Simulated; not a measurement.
# Cu4Se8Fe4, PBE +U: a self-consistent calculation at fixed positions

Program: an electronic-structure code (development build), plane waves with its own PAW datasets. The cell is a crystal's, with a point defect. It was generated, and needn't be a real material.

## Input

Lengths are in Å, energies in eV and positions fractional. Keys for the starting density, mixing and convergence are left out.

```yaml
crystal:
  lattice:
    - [5.577734, 0.027894, 0.025568]
    - [0.027894, 5.598781, -0.005433]
    - [0.051084, -0.010855, 11.18545]
  atoms:
    - { symbol: Cu, position: [0.009732, 0.003753, 0.003218], spin: 1.0 }
    - { symbol: Cu, position: [0.001132, 0.984281, 0.503121], spin: 1.0 }
    - { symbol: Cu, position: [0.010295, 0.000766, 0.241982], spin: 1.0 }
    - { symbol: Cu, position: [0.005239, 0.99749, 0.750833], spin: 1.0 }
    - { symbol: Se, position: [0.995987, 0.508018, 0.00271] }
    - { symbol: Fe, position: [0.499599, 0.003849, 0.001675], spin: -4.0 }
    - { symbol: Fe, position: [0.999694, 0.507986, 0.499063], spin: -4.0 }
    - { symbol: Fe, position: [0.480124, 0.996834, 0.506702], spin: -4.0 }
    - { symbol: Se, position: [0.25478, 0.248422, 0.127152] }
    - { symbol: Se, position: [0.265199, 0.742435, 0.872377] }
    - { symbol: Fe, position: [0.753219, 0.741041, 0.121656], spin: -4.0 }
    - { symbol: Se, position: [0.737484, 0.252442, 0.882452] }
    - { symbol: Se, position: [0.260441, 0.732015, 0.376726] }
    - { symbol: Se, position: [0.261272, 0.256475, 0.636661] }
    - { symbol: Se, position: [0.73286, 0.274664, 0.369321] }
    - { symbol: Se, position: [0.747708, 0.752535, 0.621543] }
  symmetry: { detect: false, time_reversal: true }
kpoints:
  mp_grid: { grid: [3, 3, 2], shift: [0.5, 0.5, 0.5] }
magnetization:
  spin_polarized: true
scf:
  occupations: { method: fermi_dirac }
  lower_state_search: "off"
hamiltonian:
  pseudopotentials: { kind: paw }
  xc: pbe
  hubbard:
    projectors: all-electron-ortho-atomic
    sites: [{ species: Cu, l: d, u_eff: 5.28 }]
total_charge: 2
basis:
  ecutwfc: 420
```

## Result

- Free energy: -88188.6674 eV per cell, -5511.7917 eV per atom (its zero depends on the PAW datasets)
- Energy extrapolated to zero smearing: -88188.5243 eV per cell
- Valence electrons: 266
- k-points at the start of the run: 9
- Spin: collinear

Electrons near each atom are the smooth valence density's integral over a sphere (radii in Å: Cu 1.40, Se 1.40, Fe 1.40). The spheres may overlap, only waves up to 11 Å⁻¹ are summed, and the values aren't ionic charges. The spin moments are the program's own, from other spheres that don't overlap.

| Atom | Electrons | Spin moment, μB |
|---|---|---|
| Cu 1 | 18.72 | -0.05 |
| Cu 2 | 18.64 | 0.00 |
| Cu 3 | 18.47 | -0.05 |
| Cu 4 | 18.51 | -0.01 |
| Se 5 | 15.05 | 0.05 |
| Fe 6 | 15.45 | -2.80 |
| Fe 7 | 15.32 | -3.13 |
| Fe 8 | 15.31 | 3.15 |
| Se 9 | 15.02 | -0.03 |
| Se 10 | 14.93 | -0.03 |
| Fe 11 | 15.24 | -2.88 |
| Se 12 | 15.00 | -0.02 |
| Se 13 | 15.00 | -0.01 |
| Se 14 | 14.95 | 0.01 |
| Se 15 | 14.87 | -0.01 |
| Se 16 | 15.04 | 0.00 |

Long-wave Fourier components of the smooth valence density, as its integral over the cell times exp(-iG·r), in electrons:

| h k l | d, Å | Re | Im |
|---|---|---|---|
| 0 0 1 | 11.185 | 2.20 | 0.16 |
| 0 1 0 | 5.599 | 64.3 | 3.02 |
| 0 0 2 | 5.593 | 55.6 | -4.83 |
| 1 0 0 | 5.577 | 63.1 | -4.12 |
| 0 1 -1 | 5.011 | 3.91 | -7.17 |
| 1 0 1 | 5.010 | 2.29 | 0.20 |
| 0 1 1 | 5.002 | 2.40 | -1.40 |
| 1 0 -1 | 4.973 | -0.09 | 3.16 |
| 1 1 0 | 3.971 | 13.2 | -0.37 |
| 1 0 2 | 3.967 | 0.13 | -1.95 |
| 0 1 -2 | 3.961 | 0.28 | 12.4 |
| 0 1 2 | 3.953 | 1.00 | -1.93 |
| 1 -1 0 | 3.932 | 14.6 | -9.29 |
| 1 0 -2 | 3.931 | -0.51 | 7.88 |

This state isn't known to be the ground state.
